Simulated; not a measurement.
# Co4N2, PBE with spin-orbit coupling: a self-consistent calculation at fixed positions

Program: an electronic-structure code (development build), plane waves with its own PAW datasets. The cell is strained, with displaced atoms. It was generated, and needn't be a real material.

## Input

Lengths are in Å, energies in eV and positions fractional. Keys for the starting density, mixing and convergence are left out.

```yaml
crystal:
  lattice:
    - [2.849031, 0.034862, 0.022919]
    - [0.056268, 4.616257, 0.083172]
    - [0.034892, 0.078453, 4.524688]
  atoms:
    - { symbol: Co, position: [0.98481, 0.301695, 0.215983], spin: 3, spin_axis: [0.99989, 0.01224, 0.00804] }
    - { symbol: Co, position: [0.483109, 0.181584, 0.733193], spin: 3, spin_axis: [0.99989, 0.01224, 0.00804] }
    - { symbol: Co, position: [0.022872, 0.668256, 0.743701], spin: 3, spin_axis: [0.99989, 0.01224, 0.00804] }
    - { symbol: Co, position: [0.489239, 0.804971, 0.215737], spin: 3, spin_axis: [0.99989, 0.01224, 0.00804] }
    - { symbol: "N", position: [0.96639, 0.034408, 0.015779] }
    - { symbol: "N", position: [0.512112, 0.501107, 0.509953] }
kpoints:
  mp_grid: { grid: [6, 4, 4], shift: [0.5, 0.0, 0.0] }
magnetization:
  noncollinear: true
  spin_orbit: true
scf:
  occupations: { method: fermi_dirac }
hamiltonian:
  pseudopotentials: { kind: paw_fr }
  xc: pbe
basis:
  ecutwfc: 420
```

## Result

- Free energy: -21271.7906 eV per cell, -3545.2984 eV per atom (its zero depends on the PAW datasets)
- Energy extrapolated to zero smearing: -21271.6864 eV per cell
- Valence electrons: 78
- k-points at the start of the run: 96
- Spin: spinor wavefunctions
- Total spin moment of the cell: about (0.6, 0.0, 0.0) μB

Electrons near each atom are the smooth valence density's integral over a sphere (radii in Å: Co 1.39, N 1.02). The spheres may overlap, only waves up to 11 Å⁻¹ are summed, and the values aren't ionic charges. The spin moments are the program's own, under a smooth weight round each atom that overlaps its neighbours', so an atom can show some of a neighbour's spin and they needn't add up to the total.

| Atom | Electrons | Spin moment (x, y, z), μB |
|---|---|---|
| Co 1 | 17.76 | -0.07, 0.00, -0.01 |
| Co 2 | 17.36 | 0.27, 0.00, 0.01 |
| Co 3 | 17.03 | 0.49, 0.00, 0.01 |
| Co 4 | 17.19 | -0.11, 0.00, 0.00 |
| N 5 | 5.31 | 0.00, 0.00, 0.00 |
| N 6 | 5.05 | 0.04, 0.00, 0.00 |

Long-wave Fourier components of the smooth valence density, as its integral over the cell times exp(-iG·r), in electrons:

| h k l | d, Å | Re | Im |
|---|---|---|---|
| 0 1 0 | 4.613 | -0.93 | -1.53 |
| 0 0 1 | 4.522 | 4.11 | 0.43 |
| 0 1 1 | 3.288 | 6.84 | -1.87 |
| 0 1 -1 | 3.174 | 6.11 | 1.86 |
| 1 0 0 | 2.848 | -0.17 | -1.80 |
| 1 1 0 | 2.450 | -9.84 | -1.84 |
| 1 0 1 | 2.427 | 9.15 | 0.22 |
| 1 -1 0 | 2.398 | -14.0 | 1.92 |
| 1 0 -1 | 2.394 | 2.83 | 1.00 |
| 0 2 0 | 2.307 | -24.6 | -5.13 |
| 0 0 2 | 2.261 | -35.1 | -12.7 |
| 1 1 1 | 2.183 | -38.2 | -9.40 |
| 1 1 -1 | 2.126 | 36.7 | -1.36 |
| 1 -1 -1 | 2.123 | -36.9 | 7.83 |

This state isn't known to be the ground state.
